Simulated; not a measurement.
# Cd8K4, PBE: a self-consistent calculation at fixed positions

Program: an electronic-structure code (development build), plane waves with its own PAW datasets. The cell is a known structure type with other elements put in, at an estimated volume. It was generated, and needn't be a real material.

## Input

Lengths are in Å, energies in eV and positions fractional. Keys for the starting density, mixing and convergence are left out.

```yaml
crystal:
  lattice:
    - [6.354418, 0.0, 0.0]
    - [-3.177209, 5.503088, 0.0]
    - [0.0, 0.0, 10.266297]
  atoms:
    - { symbol: Cd, position: [0.833, 0.666, 0.25] }
    - { symbol: Cd, position: [0.167, 0.833, 0.75] }
    - { symbol: Cd, position: [0.334, 0.167, 0.25] }
    - { symbol: Cd, position: [0.167, 0.334, 0.75] }
    - { symbol: Cd, position: [0.833, 0.167, 0.25] }
    - { symbol: Cd, position: [0.666, 0.833, 0.75] }
    - { symbol: K, position: [0.3333, 0.6667, 0.063] }
    - { symbol: K, position: [0.6666, 0.3333, 0.563] }
    - { symbol: K, position: [0.3333, 0.6667, 0.437] }
    - { symbol: K, position: [0.6667, 0.3334, 0.937] }
    - { symbol: Cd, position: [0.0, 0.0, 0.0] }
    - { symbol: Cd, position: [0.0, 0.0, 0.5] }
kpoints:
  mp_grid: { grid: [3, 3, 2], shift: [0.0, 0.0, 0.5] }
magnetization:
  spin_polarized: false
scf:
  occupations: { method: fermi_dirac }
  lower_state_search: "off"
hamiltonian:
  pseudopotentials: { kind: paw }
  xc: pbe
basis:
  ecutwfc: 420
```

## Result

- Free energy: -72188.4712 eV per cell, -6015.7059 eV per atom (its zero depends on the PAW datasets)
- Energy extrapolated to zero smearing: -72188.3861 eV per cell
- Valence electrons: 196
- k-points at the start of the run: 6
- Spin: not polarised

Electrons near each atom are the smooth valence density's integral over a sphere (radii in Å: Cd 1.40, K 1.40). The spheres may overlap, only waves up to 11 Å⁻¹ are summed, and the values aren't ionic charges.

| Atom | Electrons |
|---|---|
| Cd 1 | 18.68 |
| Cd 2 | 18.69 |
| Cd 3 | 18.68 |
| Cd 4 | 18.68 |
| Cd 5 | 18.69 |
| Cd 6 | 18.68 |
| K 7 | 7.85 |
| K 8 | 7.85 |
| K 9 | 7.85 |
| K 10 | 7.85 |
| Cd 11 | 18.68 |
| Cd 12 | 18.68 |

Long-wave Fourier components of the smooth valence density, as its integral over the cell times exp(-iG·r), in electrons:

| h k l | d, Å | Re | Im |
|---|---|---|---|
| 0 1 0 | 5.503 | 37.9 | 0.00 |
| 1 0 0 | 5.503 | 37.9 | 0.00 |
| 1 -1 0 | 5.503 | 37.9 | 0.00 |
| 0 0 2 | 5.133 | -49.2 | 0.00 |
| 0 1 1 | 4.850 | -20.4 | 0.00 |
| 0 1 -1 | 4.850 | 20.3 | 0.00 |
| 1 0 1 | 4.850 | 20.4 | 0.00 |
| 1 0 -1 | 4.850 | -20.3 | 0.00 |
| 1 -1 1 | 4.850 | -20.4 | 0.00 |
| 1 -1 -1 | 4.850 | 20.4 | 0.00 |
| 0 1 2 | 3.754 | 7.18 | 0.00 |
| 0 1 -2 | 3.754 | 7.18 | 0.00 |
| 1 0 2 | 3.754 | 7.18 | 0.00 |
| 1 0 -2 | 3.754 | 7.18 | 0.00 |

This state isn't known to be the ground state.
